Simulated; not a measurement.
# Na2F2, RPBE: a self-consistent calculation at fixed positions

Program: an electronic-structure code (development build), plane waves with its own PAW datasets. The cell is a known structure type with other elements put in, at an estimated volume, with no exact symmetry. It was generated, and needn't be a real material.

## Input

Lengths are in Å, energies in eV and positions fractional. Keys for the starting density, mixing and convergence are left out.

```yaml
crystal:
  lattice:
    - [-2.2321474, 4.45374202, 2.2069931]
    - [2.25547503, -0.00299997, 2.23632068]
    - [2.24423131, 2.22879159, 0.00824375]
  atoms:
    - { symbol: Na, position: [0.003795, 0.948241, 0.011112] }
    - { symbol: Na, position: [0.494209, 0.469956, 0.032881] }
    - { symbol: F, position: [0.244263, 0.736751, 0.506019] }
    - { symbol: F, position: [0.764983, 0.223981, 0.482115] }
kpoints:
  mp_grid: { grid: [4, 7, 7], shift: [0.5, 0.5, 0.5] }
magnetization:
  spin_polarized: false
scf:
  occupations: { method: fermi_dirac }
  lower_state_search: "off"
hamiltonian:
  pseudopotentials: { kind: paw }
  xc: rpbe
basis:
  ecutwfc: 420
```

## Result

- Free energy: -4603.8550 eV per cell, -1150.9637 eV per atom (its zero depends on the PAW datasets)
- Energy extrapolated to zero smearing: -4603.8550 eV per cell
- Valence electrons: 32
- k-points at the start of the run: 98
- Spin: not polarised

Electrons near each atom are the smooth valence density's integral over a sphere (radii in Å: Na 1.40, F 0.96). The spheres may overlap, only waves up to 11 Å⁻¹ are summed, and the values aren't ionic charges.

| Atom | Electrons |
|---|---|
| Na 1 | 8.69 |
| Na 2 | 8.56 |
| F 3 | 6.78 |
| F 4 | 6.77 |

Long-wave Fourier components of the smooth valence density, as its integral over the cell times exp(-iG·r), in electrons:

| h k l | d, Å | Re | Im |
|---|---|---|---|
| 1 0 0 | 5.133 | 0.88 | -0.49 |
| 0 1 1 | 2.709 | -1.40 | 1.54 |
| 0 1 0 | 2.695 | 0.20 | 0.90 |
| 1 0 1 | 2.689 | 0.17 | 0.49 |
| 1 -1 0 | 2.589 | 2.05 | -1.56 |
| 1 1 1 | 2.584 | 2.26 | 0.22 |
| 0 0 1 | 2.572 | 2.23 | -2.10 |
| 2 0 0 | 2.566 | 2.42 | 0.74 |
| 1 -1 -1 | 2.244 | 20.1 | -2.97 |
| 2 0 1 | 2.229 | 20.4 | -1.63 |
| 1 1 0 | 2.225 | 20.1 | 3.84 |
| 2 -1 0 | 2.056 | -1.71 | -1.10 |
| 2 1 1 | 2.045 | -0.22 | 0.81 |
| 1 0 -1 | 2.041 | -0.98 | -0.98 |

This state isn't known to be the ground state.
